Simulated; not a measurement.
# Tb2Ru2As2O2, PBE: a self-consistent calculation at fixed positions

Program: an electronic-structure code (development build), plane waves with its own PAW datasets. The cell is a slab in vacuum. It was generated, and needn't be a real material.

## Input

Lengths are in Å, energies in eV and positions fractional. Keys for the starting density, mixing and convergence are left out.

```yaml
crystal:
  lattice:
    - [4.091105, 0.0, 0.0]
    - [0.007676, 8.138619, 0.0]
    - [0.0, 0.0, 19.10497437]
  atoms:
    - { symbol: Tb, position: [0.244452, 0.124993, 0.44509258] }
    - { symbol: Tb, position: [0.732833, 0.863766, 0.55211474] }
    - { symbol: Ru, position: [0.260443, 0.491643, 0.55508415] }
    - { symbol: Ru, position: [0.760402, 0.49632, 0.44648971] }
    - { symbol: As, position: [0.255195, 0.664417, 0.44491031] }
    - { symbol: As, position: [0.758443, 0.330203, 0.55508969] }
    - { symbol: O, position: [0.240726, 0.994011, 0.55129532] }
    - { symbol: O, position: [0.741019, 0.987372, 0.44701988] }
kpoints:
  mp_grid: { grid: [5, 3, 1], shift: [0.0, 0.5, 0.0] }
magnetization:
  spin_polarized: false
scf:
  occupations: { method: fermi_dirac, width: 0.0244 }
  lower_state_search: "off"
hamiltonian:
  pseudopotentials: { kind: paw }
  xc: pbe
efield:
  axis: 3
  dipole_correction: true
  amplitude: 0.262
basis:
  ecutwfc: 420
```

## Result

- Free energy: -42483.5187 eV per cell, -5310.4398 eV per atom (its zero depends on the PAW datasets)
- Energy extrapolated to zero smearing: -42483.4905 eV per cell
- Valence electrons: 112
- k-points at the start of the run: 8
- Spin: not polarised

Electrons near each atom are the smooth valence density's integral over a sphere (radii in Å: Tb 1.40, Ru 1.40, As 1.40, O 0.95). The spheres may overlap, only waves up to 11 Å⁻¹ are summed, and the values aren't ionic charges.

| Atom | Electrons |
|---|---|
| Tb 1 | 16.82 |
| Tb 2 | 16.85 |
| Ru 3 | 15.06 |
| Ru 4 | 15.05 |
| As 5 | 14.11 |
| As 6 | 14.17 |
| O 7 | 5.60 |
| O 8 | 5.60 |

Long-wave Fourier components of the smooth valence density, as the integral over the cell of the density times exp(-iG·r), in electrons:

| h k l | d, Å | Re | Im |
|---|---|---|---|
| 0 0 1 | 19.105 | -104 | -0.29 |
| 0 0 2 | 9.553 | 82.8 | 0.44 |
| 0 1 0 | 8.139 | -8.37 | 0.16 |
| 0 1 1 | 7.487 | 7.91 | -0.73 |
| 0 1 -1 | 7.487 | 7.26 | 0.27 |
| 0 0 3 | 6.368 | -52.7 | -0.39 |
| 0 1 2 | 6.195 | -6.07 | 1.26 |
| 0 1 -2 | 6.195 | -4.93 | -0.43 |
| 0 1 3 | 5.015 | 3.48 | -1.55 |
| 0 1 -3 | 5.015 | 2.13 | 0.28 |
| 0 0 4 | 4.776 | 19.8 | 0.18 |
| 0 1 4 | 4.119 | -0.82 | 1.48 |
| 0 1 -4 | 4.119 | 0.41 | 0.12 |
| 1 0 0 | 4.091 | -0.77 | -0.08 |

This state isn't known to be the ground state. Spin polarisation was switched off, and a magnetic state may lie much lower.
